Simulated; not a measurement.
# MgC4O4, PBE: a self-consistent calculation at fixed positions

Program: an electronic-structure code (development build), plane waves with its own PAW datasets. The system is an isolated atom, molecule or cluster in a periodic box.

## Input

Lengths are in Å, energies in eV and positions fractional. Keys for the starting density, mixing and convergence are left out.

```yaml
crystal:
  lattice:
    - [14.860474, 0.0, 0.0]
    - [0.0, 14.932412, 0.0]
    - [0.0, 0.0, 14.551174]
  atoms:
    - { symbol: Mg, position: [0.457768705, 0.492249, 0.481413214] }
    - { symbol: C, position: [0.408513331, 0.619206716, 0.41656454] }
    - { symbol: O, position: [0.386651843, 0.671677796, 0.386968495] }
    - { symbol: C, position: [0.590963634, 0.497123805, 0.51981472] }
    - { symbol: O, position: [0.670088416, 0.510868132, 0.54174969] }
    - { symbol: C, position: [0.44290667, 0.379407073, 0.384985099] }
    - { symbol: O, position: [0.428527283, 0.328322204, 0.336924185] }
    - { symbol: C, position: [0.377476501, 0.459671211, 0.606135219] }
    - { symbol: O, position: [0.329911584, 0.440773386, 0.663075815] }
kpoints:
  mp_grid: { grid: [1, 1, 1], shift: [0.0, 0.0, 0.0] }
magnetization:
  spin_polarized: false
scf:
  occupations: { method: fermi_dirac }
  lower_state_search: "off"
hamiltonian:
  pseudopotentials: { kind: paw }
  xc: pbe
basis:
  ecutwfc: 420
```

## Result

- Free energy: -5185.1437 eV per cell, -576.1271 eV per atom (its zero depends on the PAW datasets)
- Energy extrapolated to zero smearing: -5184.9506 eV per cell
- Valence electrons: 50
- k-points at the start of the run: 1
- Spin: not polarised

Electrons near each atom are the smooth valence density's integral over a sphere (radii in Å: Mg 1.40, C 1.06, O 0.95). The spheres may overlap, only waves up to 11 Å⁻¹ are summed, and the values aren't ionic charges.

| Atom | Electrons |
|---|---|
| Mg 1 | 9.23 |
| C 2 | 5.93 |
| O 3 | 6.40 |
| C 4 | 4.38 |
| O 5 | 5.81 |
| C 6 | 5.29 |
| O 7 | 6.16 |
| C 8 | 4.89 |
| O 9 | 6.02 |

Long-wave Fourier components of the smooth valence density, as its integral over the cell times exp(-iG·r), in electrons:

| h k l | d, Å | Re | Im |
|---|---|---|---|
| 0 1 0 | 14.932 | -40.2 | -3.42 |
| 1 0 0 | 14.861 | -37.8 | -12.9 |
| 0 0 1 | 14.551 | -39.2 | -4.90 |
| 1 1 0 | 10.533 | 28.5 | 11.1 |
| 1 -1 0 | 10.533 | 31.4 | 4.84 |
| 0 1 1 | 10.421 | 33.4 | -0.02 |
| 0 1 -1 | 10.421 | 31.9 | 1.15 |
| 1 0 1 | 10.397 | 27.7 | 14.1 |
| 1 0 -1 | 10.397 | 32.4 | -0.05 |
| 1 1 1 | 8.532 | -24.2 | -9.29 |
| 1 1 -1 | 8.532 | -25.2 | 0.11 |
| 1 -1 1 | 8.532 | -25.8 | -2.83 |
| 1 -1 -1 | 8.532 | -23.8 | -3.02 |
| 0 2 0 | 7.466 | 20.1 | 5.98 |

This state isn't known to be the ground state.
